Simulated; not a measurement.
# N4Th3, LC-ωPBE: a self-consistent calculation at fixed positions

Program: an electronic-structure code (development build), plane waves with its own PAW datasets. The cell matches entry 2107066 of the Crystallography Open Database, at 1.016 times its volume per atom.

## Input

Lengths are in Å, energies in eV and positions fractional. Keys for the starting density, mixing and convergence are left out.

```yaml
crystal:
  lattice:
    - [1.94802528, 1.12469679, 9.17959782]
    - [-1.94802528, 1.12469679, 9.17959782]
    - [0.0, -2.24938353, 9.17959782]
  atoms:
    - { symbol: "N", position: [0.3766, 0.3766, 0.3766] }
    - { symbol: "N", position: [0.6234, 0.6234, 0.6234] }
    - { symbol: Th, position: [0.0, 0.0, 0.0] }
    - { symbol: Th, position: [0.2221, 0.2221, 0.2221] }
    - { symbol: Th, position: [0.7779, 0.7779, 0.7779] }
    - { symbol: "N", position: [0.132, 0.132, 0.132] }
    - { symbol: "N", position: [0.868, 0.868, 0.868] }
kpoints:
  mp_grid: { grid: [3, 3, 3], shift: [0, 0, 0] }
magnetization:
  spin_polarized: false
scf:
  occupations: { method: fermi_dirac }
hamiltonian:
  pseudopotentials: { kind: paw }
  xc: lc_wpbe
basis:
  ecutwfc: 420
```

## Result

The hybrid ran on the mesh above. Its free energy and density were then corrected to a 5×5×5 mesh, by adding the change that a PBE run showed between the two meshes.

- Free energy: -41213.9461 eV per cell, -5887.7066 eV per atom (its zero depends on the PAW datasets)
- Valence electrons: 56
- k-points at the start of the run: 6
- Spin: not polarised

Electrons near each atom are the smooth valence density's integral over a sphere (radii in Å: N 1.02, Th 1.40). The spheres may overlap, only waves up to 11 Å⁻¹ are summed, and the values aren't ionic charges.

| Atom | Electrons |
|---|---|
| N 1 | 4.80 |
| N 2 | 4.80 |
| Th 3 | 8.44 |
| Th 4 | 8.59 |
| Th 5 | 8.59 |
| N 6 | 5.06 |
| N 7 | 5.06 |

Long-wave Fourier components of the smooth valence density, as its integral over the cell times exp(-iG·r), in electrons:

| h k l | d, Å | Re | Im |
|---|---|---|---|
| 1 1 1 | 9.180 | -1.12 | 0.00 |
| 2 2 2 | 4.590 | 1.90 | 0.00 |
| 0 1 0 | 3.349 | 6.07 | 0.00 |
| 1 0 0 | 3.349 | 6.07 | 0.00 |
| 0 0 1 | 3.349 | 6.07 | 0.00 |
| 0 1 1 | 3.277 | -4.57 | 0.00 |
| 1 0 1 | 3.277 | -4.57 | 0.00 |
| 1 1 0 | 3.277 | -4.57 | 0.00 |
| 3 3 3 | 3.060 | 9.31 | 0.00 |
| 1 2 1 | 3.030 | -4.57 | 0.00 |
| 2 1 1 | 3.030 | -4.57 | 0.00 |
| 1 1 2 | 3.030 | -4.57 | 0.00 |
| 1 2 2 | 2.877 | 10.3 | 0.00 |
| 2 1 2 | 2.877 | 10.3 | 0.00 |

This state isn't known to be the ground state.
